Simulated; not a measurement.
# Hg2CuCa, PBE0: a self-consistent calculation at fixed positions

Program: an electronic-structure code (development build), plane waves with its own PAW datasets. The cell is a known structure type with other elements put in, then strained and with its atoms displaced. It was generated, and needn't be a real material.

## Input

Lengths are in Å, energies in eV and positions fractional. Keys for the starting density, mixing and convergence are left out.

```yaml
crystal:
  lattice:
    - [-0.200008, 3.625354, 3.541611]
    - [3.376364, -0.127128, 3.468732]
    - [3.357849, 3.533959, -0.108613]
  atoms:
    - { symbol: Hg, position: [0.73486, 0.717319, 0.730757] }
    - { symbol: Cu, position: [0.539686, 0.533519, 0.527727], spin: 1.0 }
    - { symbol: Ca, position: [0.317795, 0.232474, 0.230036] }
    - { symbol: Hg, position: [0.021941, 0.878546, 0.032768] }
kpoints:
  mp_grid: { grid: [3, 3, 3], shift: [0, 0, 0] }
magnetization:
  spin_polarized: true
scf:
  occupations: { method: fermi_dirac }
hamiltonian:
  pseudopotentials: { kind: paw }
  xc: pbe0
basis:
  ecutwfc: 420
```

## Result

The hybrid ran on the mesh above. Its free energy and density were then corrected to a 4×4×5 mesh, by adding the change that a PBE run showed between the two meshes.

- Free energy: -36069.6411 eV per cell, -9017.4103 eV per atom (its zero depends on the PAW datasets)
- Valence electrons: 69
- k-points at the start of the run: 14
- Spin: collinear, with every site's spin moment under 0.01 μB

Electrons near each atom are the smooth valence density's integral over a sphere (radii in Å: Hg 1.40, Cu 1.40, Ca 1.40). The spheres may overlap, only waves up to 11 Å⁻¹ are summed, and the values aren't ionic charges.

| Atom | Electrons |
|---|---|
| Hg 1 | 18.66 |
| Cu 2 | 18.52 |
| Ca 3 | 8.45 |
| Hg 4 | 18.66 |

Long-wave Fourier components of the smooth valence density, as its integral over the cell times exp(-iG·r), in electrons:

| h k l | d, Å | Re | Im |
|---|---|---|---|
| 1 0 0 | 4.246 | -4.96 | 11.0 |
| 0 1 0 | 4.126 | -7.30 | 22.2 |
| 0 0 1 | 4.102 | -2.06 | 8.07 |
| 1 1 1 | 3.934 | 8.12 | 8.61 |
| 1 0 1 | 3.638 | 7.72 | -12.5 |
| 1 1 0 | 3.556 | 6.00 | -0.88 |
| 0 1 1 | 3.459 | 6.95 | -4.40 |
| 1 -1 0 | 2.588 | 35.2 | -12.7 |
| 0 1 -1 | 2.559 | 35.0 | 9.19 |
| 1 0 -1 | 2.546 | 38.7 | -3.04 |
| 2 1 1 | 2.527 | 31.6 | -4.98 |
| 1 1 2 | 2.433 | 32.1 | -2.43 |
| 1 2 1 | 2.417 | 25.1 | 5.07 |
| 2 0 1 | 2.221 | 3.88 | -1.93 |

This state isn't known to be the ground state.
